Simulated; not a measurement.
# Cu2CoGeSe4, r2SCAN: a self-consistent calculation at fixed positions

Program: an electronic-structure code (development build), plane waves with its own PAW datasets. The cell is a known structure type with other elements put in, at an estimated volume. It was generated, and needn't be a real material.

## Input

Lengths are in Å, energies in eV and positions fractional. Keys for the starting density, mixing and convergence are left out.

```yaml
crystal:
  lattice:
    - [0.0, 5.4931, 0.0]
    - [5.4931, 0.0, 0.0]
    - [2.74655, 2.74655, -5.42089]
  atoms:
    - { symbol: Cu, position: [0.75, 0.25, 0.5] }
    - { symbol: Cu, position: [0.25, 0.75, 0.5] }
    - { symbol: Co, position: [0.0, 0.0, 0.0] }
    - { symbol: Ge, position: [0.5, 0.5, 0.0] }
    - { symbol: Se, position: [0.1345, 0.1345, 0.249] }
    - { symbol: Se, position: [0.8655, 0.3835, 0.751] }
    - { symbol: Se, position: [0.6165, 0.6165, 0.249] }
    - { symbol: Se, position: [0.3835, 0.8655, 0.751] }
kpoints:
  mp_grid: { grid: [4, 4, 4], shift: [0.0, 0.0, 0.0] }
magnetization:
  spin_polarized: false
scf:
  occupations: { method: fermi_dirac, width: 0.0724 }
  lower_state_search: "off"
hamiltonian:
  pseudopotentials: { kind: paw }
  xc: r2scan
basis:
  ecutwfc: 500
```

## Result

- Free energy: -44610.3006 eV per cell, -5576.2876 eV per atom (its zero depends on the PAW datasets)
- Energy extrapolated to zero smearing: -44610.2314 eV per cell
- Valence electrons: 133
- k-points at the start of the run: 13
- Spin: not polarised

Electrons near each atom are the smooth valence density's integral over a sphere (radii in Å: Cu 1.40, Co 1.39, Ge 1.40, Se 1.40). The spheres may overlap, only waves up to 11 Å⁻¹ are summed, and the values aren't ionic charges.

| Atom | Electrons |
|---|---|
| Cu 1 | 18.73 |
| Cu 2 | 18.73 |
| Co 3 | 16.49 |
| Ge 4 | 13.34 |
| Se 5 | 15.25 |
| Se 6 | 15.25 |
| Se 7 | 15.25 |
| Se 8 | 15.25 |

Long-wave Fourier components of the smooth valence density, as its integral over the cell times exp(-iG·r), in electrons:

| h k l | d, Å | Re | Im |
|---|---|---|---|
| 0 0 1 | 5.421 | -6.86 | 0.00 |
| 0 1 0 | 4.900 | 1.04 | 0.00 |
| 0 1 1 | 4.900 | 1.04 | 0.00 |
| 1 0 0 | 4.900 | 1.04 | 0.00 |
| 1 0 1 | 4.900 | 1.04 | 0.00 |
| 1 1 1 | 3.884 | -7.14 | 0.00 |
| 1 -1 0 | 3.884 | -7.14 | 0.00 |
| 1 1 0 | 3.157 | 52.5 | -44.8 |
| 1 1 2 | 3.157 | 52.5 | 44.8 |
| 1 -1 1 | 3.157 | 52.5 | -44.8 |
| 1 -1 -1 | 3.157 | 52.5 | 44.8 |
| 0 1 2 | 3.019 | 4.79 | 0.00 |
| 0 1 -1 | 3.019 | 4.79 | 0.00 |
| 1 0 2 | 3.019 | 4.79 | 0.00 |

This state isn't known to be the ground state.
